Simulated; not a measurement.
# C2, a composed functional: a self-consistent calculation at fixed positions

Program: an electronic-structure code (development build), plane waves with its own PAW datasets. The system is an isolated atom, molecule or cluster in a periodic box.

## Input

Lengths are in Å, energies in eV and positions fractional. Keys for the starting density, mixing and convergence are left out.

```yaml
crystal:
  lattice:
    - [10.286375, 0.0, 0.0]
    - [0.0, 10.286375, 0.0]
    - [0.0, 0.0, 10.286375]
  atoms:
    - { symbol: C, position: [0.5, 0.5, 0.433869641], spin: 1.0 }
    - { symbol: C, position: [0.5, 0.5, 0.566130359], spin: 1.0 }
kpoints:
  mp_grid: { grid: [1, 1, 1], shift: [0.0, 0.0, 0.0] }
magnetization:
  spin_polarized: true
scf:
  occupations: { method: cold, width: 0.0546 }
hamiltonian:
  pseudopotentials: { kind: paw }
  xc: { exchange: r2scan, correlation: pbesol }
basis:
  ecutwfc: 500
```

## Result

- Free energy: -495.9604 eV per cell, -247.9802 eV per atom (its zero depends on the PAW datasets)
- Energy extrapolated to zero smearing: -495.9604 eV per cell
- Valence electrons: 8
- k-points at the start of the run: 1 (the crystal's symmetry wasn't imposed)
- Spin: collinear
- Total spin moment of the cell: about 2.0 μB

Electrons near each atom are the smooth valence density's integral over a sphere (radii in Å: C 1.06). The spheres may overlap, only waves up to 11 Å⁻¹ are summed, and the values aren't ionic charges. The spin moments are the program's own, from other spheres that don't overlap.

| Atom | Electrons | Spin moment, μB |
|---|---|---|
| C 1 | 3.62 | 0.35 |
| C 2 | 3.62 | 0.35 |

Long-wave Fourier components of the smooth valence density, as its integral over the cell times exp(-iG·r), in electrons:

| h k l | d, Å | Re | Im |
|---|---|---|---|
| 0 0 1 | 10.286 | -6.91 | 0.00 |
| 0 1 0 | 10.286 | -7.57 | 0.00 |
| 1 0 0 | 10.286 | -7.57 | 0.00 |
| 0 1 1 | 7.274 | 6.55 | 0.00 |
| 0 1 -1 | 7.274 | 6.55 | 0.00 |
| 1 0 1 | 7.274 | 6.55 | 0.00 |
| 1 0 -1 | 7.274 | 6.55 | 0.00 |
| 1 1 0 | 7.274 | 7.10 | 0.00 |
| 1 -1 0 | 7.274 | 7.24 | 0.00 |
| 1 1 1 | 5.939 | -6.15 | 0.00 |
| 1 1 -1 | 5.939 | -6.15 | 0.00 |
| 1 -1 1 | 5.939 | -6.27 | 0.00 |
| 1 -1 -1 | 5.939 | -6.27 | 0.00 |
| 0 0 2 | 5.143 | 4.33 | 0.00 |

This state isn't known to be the ground state.
